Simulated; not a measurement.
# Al2O2Cl2Pb3Mg6, a composed functional: a self-consistent calculation at fixed positions

Program: an electronic-structure code (development build), plane waves with its own PAW datasets. The cell is a stack of two films. It was generated, and needn't be a real material.

## Input

Lengths are in Å, energies in eV and positions fractional. Keys for the starting density, mixing and convergence are left out.

```yaml
crystal:
  lattice:
    - [7.357511, -0.015355, 0.002254]
    - [0.008938, -4.289532, -0.015253]
    - [0.00368, 0.04279, 11.74689]
  atoms:
    - { symbol: Al, position: [0.730545, 0.414889, 0.072488] }
    - { symbol: Al, position: [0.597362, 0.912307, 0.204406] }
    - { symbol: O, position: [0.604265, 0.902536, 0.074116] }
    - { symbol: O, position: [0.717709, 0.409429, 0.207588] }
    - { symbol: Cl, position: [0.95589, 0.915167, 0.070158] }
    - { symbol: Cl, position: [0.363733, 0.408027, 0.2106] }
    - { symbol: Pb, position: [0.706044, 0.443563, 0.404903] }
    - { symbol: Pb, position: [0.204175, 0.944926, 0.625453] }
    - { symbol: Pb, position: [0.711568, 0.439831, 0.847633] }
    - { symbol: Mg, position: [0.957739, 0.938927, 0.406563] }
    - { symbol: Mg, position: [0.455498, 0.455575, 0.625573] }
    - { symbol: Mg, position: [0.959728, 0.955266, 0.84718] }
    - { symbol: Mg, position: [0.459736, 0.955158, 0.408675] }
    - { symbol: Mg, position: [0.955294, 0.457882, 0.631431] }
    - { symbol: Mg, position: [0.453128, 0.956421, 0.8459] }
kpoints:
  mp_grid: { grid: [3, 4, 2], shift: [0.0, 0.5, 0.5] }
magnetization:
  spin_polarized: false
scf:
  occupations: { method: methfessel_paxton, width: 0.0313 }
  lower_state_search: "off"
hamiltonian:
  pseudopotentials: { kind: paw }
  xc: { exchange: { pbe: 0.67, slater: 0.33 }, correlation: pbe }
basis:
  ecutwfc: 420
```

## Result

- Free energy: -51091.8366 eV per cell, -3406.1224 eV per atom (its zero depends on the PAW datasets)
- Energy extrapolated to zero smearing: -51091.8366 eV per cell
- Valence electrons: 134
- k-points at the start of the run: 12
- Spin: not polarised

Electrons near each atom are the smooth valence density's integral over a sphere (radii in Å: Al 1.40, O 0.95, Cl 1.28, Pb 1.40, Mg 1.40). The spheres may overlap, only waves up to 11 Å⁻¹ are summed, and the values aren't ionic charges.

| Atom | Electrons |
|---|---|
| Al 1 | 3.16 |
| Al 2 | 3.50 |
| O 3 | 5.79 |
| O 4 | 5.79 |
| Cl 5 | 6.19 |
| Cl 6 | 6.15 |
| Pb 7 | 12.20 |
| Pb 8 | 12.24 |
| Pb 9 | 12.29 |
| Mg 10 | 8.79 |
| Mg 11 | 8.87 |
| Mg 12 | 8.86 |
| Mg 13 | 8.93 |
| Mg 14 | 8.86 |
| Mg 15 | 8.76 |

Long-wave Fourier components of the smooth valence density, as its integral over the cell times exp(-iG·r), in electrons:

| h k l | d, Å | Re | Im |
|---|---|---|---|
| 0 0 1 | 11.747 | -13.5 | 10.6 |
| 1 0 0 | 7.357 | -8.74 | 21.5 |
| 1 0 1 | 6.237 | 8.79 | 20.3 |
| 1 0 -1 | 6.234 | -12.1 | 3.83 |
| 0 0 2 | 5.873 | -3.00 | 7.69 |
| 1 0 2 | 4.592 | -18.5 | -3.07 |
| 1 0 -2 | 4.589 | 27.7 | 7.74 |
| 0 1 0 | 4.289 | 5.81 | 1.57 |
| 0 1 -1 | 4.039 | 8.97 | 1.16 |
| 0 1 1 | 4.020 | 5.88 | 4.17 |
| 0 0 3 | 3.916 | -6.61 | -4.55 |
| 1 1 0 | 3.712 | 17.2 | -17.6 |
| 1 -1 0 | 3.699 | 2.05 | -27.6 |
| 2 0 0 | 3.679 | 15.3 | 8.54 |

This state isn't known to be the ground state.
